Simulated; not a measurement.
# Fe8Ho4, PBE: a self-consistent calculation at fixed positions

Program: an electronic-structure code (development build), plane waves with its own PAW datasets. The cell is a known structure type with other elements put in, at an estimated volume. It was generated, and needn't be a real material.

## Input

Lengths are in Å, energies in eV and positions fractional. Keys for the starting density, mixing and convergence are left out.

```yaml
crystal:
  lattice:
    - [2.15247966, 3.39388792, 3.66499476]
    - [6.45743899, 3.39388792, -3.66499476]
    - [0.0, 6.78777585, 0.0]
  atoms:
    - { symbol: Fe, position: [0.243, 0.919, 0.954] }
    - { symbol: Fe, position: [0.743, 0.419, 0.454] }
    - { symbol: Fe, position: [0.243, 0.919, 0.384] }
    - { symbol: Fe, position: [0.743, 0.419, 0.884] }
    - { symbol: Fe, position: [0.257, 0.581, 0.546] }
    - { symbol: Fe, position: [0.757, 0.081, 0.046] }
    - { symbol: Fe, position: [0.257, 0.581, 0.116] }
    - { symbol: Fe, position: [0.757, 0.081, 0.616] }
    - { symbol: Ho, position: [0.298, 0.234, 0.484] }
    - { symbol: Ho, position: [0.798, 0.734, 0.984] }
    - { symbol: Ho, position: [0.202, 0.266, 0.016] }
    - { symbol: Ho, position: [0.702, 0.766, 0.516] }
kpoints:
  mp_grid: { grid: [4, 3, 4], shift: [0.5, 0.0, 0.5] }
magnetization:
  spin_polarized: true
scf:
  occupations: { method: fermi_dirac }
hamiltonian:
  pseudopotentials: { kind: paw }
  xc: pbe
basis:
  ecutwfc: 420
```

## Result

- Free energy: -81118.9783 eV per cell, -6759.9149 eV per atom (its zero depends on the PAW datasets)
- Energy extrapolated to zero smearing: -81118.6312 eV per cell
- Valence electrons: 212
- k-points at the start of the run: 24
- Spin: collinear

Electrons near each atom are the smooth valence density's integral over a sphere (radii in Å: Fe 1.40, Ho 1.40). The spheres may overlap, only waves up to 11 Å⁻¹ are summed, and the values aren't ionic charges. The spin moments are the program's own, from other spheres that don't overlap.

| Atom | Electrons | Spin moment, μB |
|---|---|---|
| Fe 1 | 15.59 | 2.34 |
| Fe 2 | 15.59 | 2.34 |
| Fe 3 | 15.59 | 2.34 |
| Fe 4 | 15.59 | 2.34 |
| Fe 5 | 15.59 | 2.34 |
| Fe 6 | 15.59 | 2.34 |
| Fe 7 | 15.59 | 2.34 |
| Fe 8 | 15.59 | 2.34 |
| Ho 9 | 18.94 | 3.58 |
| Ho 10 | 18.94 | 3.58 |
| Ho 11 | 18.94 | 3.58 |
| Ho 12 | 18.94 | 3.58 |

Long-wave Fourier components of the smooth valence density, as its integral over the cell times exp(-iG·r), in electrons:

| h k l | d, Å | Re | Im |
|---|---|---|---|
| 0 1 1 | 4.980 | 6.86 | 0.00 |
| 1 0 1 | 4.980 | -6.86 | 0.00 |
| 0 2 0 | 3.712 | -6.73 | 0.00 |
| 1 1 0 | 3.712 | -6.73 | 0.00 |
| 1 -1 0 | 3.665 | 10.8 | 0.00 |
| 1 1 2 | 3.394 | 30.1 | 0.00 |
| 0 3 1 | 2.581 | 34.9 | 0.00 |
| 1 -2 1 | 2.581 | -34.9 | 0.00 |
| 1 0 -1 | 2.581 | 34.9 | 0.00 |
| 2 1 1 | 2.581 | -34.9 | 0.00 |
| 1 3 2 | 2.505 | 84.4 | 0.00 |
| 1 -1 2 | 2.505 | 84.4 | 0.00 |
| 0 0 2 | 2.505 | 84.4 | 0.00 |
| 2 2 2 | 2.505 | 84.5 | 0.00 |

This state isn't known to be the ground state. An open f shell has many self-consistent states, and a run often ends in a higher one.
